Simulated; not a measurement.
# C2As4, r2SCAN: a self-consistent calculation at fixed positions

Program: an electronic-structure code (development build), plane waves with its own PAW datasets. The cell is a known structure type with other elements put in, then strained and with its atoms displaced. It was generated, and needn't be a real material.

## Input

Lengths are in Å, energies in eV and positions fractional. Keys for the starting density, mixing and convergence are left out.

```yaml
crystal:
  lattice:
    - [-0.04433, 3.136902, -0.015722]
    - [4.137085, -1.629351, 0.070433]
    - [-0.796286, 1.610583, -6.227912]
  atoms:
    - { symbol: C, position: [0.828532, 0.388218, 0.700394] }
    - { symbol: C, position: [0.166621, 0.609043, 0.290018] }
    - { symbol: As, position: [0.163656, 0.249609, 0.968579] }
    - { symbol: As, position: [0.891565, 0.749283, 0.031512] }
    - { symbol: As, position: [0.606898, 0.795466, 0.60492] }
    - { symbol: As, position: [0.408332, 0.199538, 0.390282] }
kpoints:
  mp_grid: { grid: [6, 5, 3], shift: [0.5, 0.0, 0.0] }
magnetization:
  spin_polarized: false
scf:
  occupations: { method: gaussian, width: 0.0394 }
  lower_state_search: "off"
hamiltonian:
  pseudopotentials: { kind: paw }
  xc: r2scan
basis:
  ecutwfc: 500
```

## Result

- Free energy: -19949.3517 eV per cell, -3324.8919 eV per atom (its zero depends on the PAW datasets)
- Energy extrapolated to zero smearing: -19949.3505 eV per cell
- Valence electrons: 68
- k-points at the start of the run: 45
- Spin: not polarised

Electrons near each atom are the smooth valence density's integral over a sphere (radii in Å: C 1.06, As 1.40). The spheres may overlap, only waves up to 11 Å⁻¹ are summed, and the values aren't ionic charges.

| Atom | Electrons |
|---|---|
| C 1 | 3.41 |
| C 2 | 3.43 |
| As 3 | 14.46 |
| As 4 | 14.45 |
| As 5 | 14.00 |
| As 6 | 14.01 |

Long-wave Fourier components of the smooth valence density, as its integral over the cell times exp(-iG·r), in electrons:

| h k l | d, Å | Re | Im |
|---|---|---|---|
| 0 0 1 | 6.207 | 3.41 | -0.38 |
| 0 1 0 | 4.075 | 2.44 | 0.07 |
| 0 1 -1 | 3.646 | 1.54 | 0.04 |
| 0 1 1 | 3.209 | -9.08 | -0.37 |
| 0 0 2 | 3.104 | 19.4 | -0.11 |
| 1 -1 1 | 2.913 | -2.00 | -1.23 |
| 1 0 0 | 2.850 | -1.05 | -1.42 |
| 1 -1 0 | 2.836 | 16.4 | -2.95 |
| 1 0 1 | 2.799 | 16.0 | -2.95 |
| 0 1 -2 | 2.652 | -19.1 | 0.01 |
| 1 -1 2 | 2.474 | 26.9 | -1.81 |
| 1 0 -1 | 2.421 | 27.7 | -2.57 |
| 1 -1 -1 | 2.340 | 19.6 | -2.97 |
| 1 0 2 | 2.331 | 21.3 | -2.66 |

This state isn't known to be the ground state.
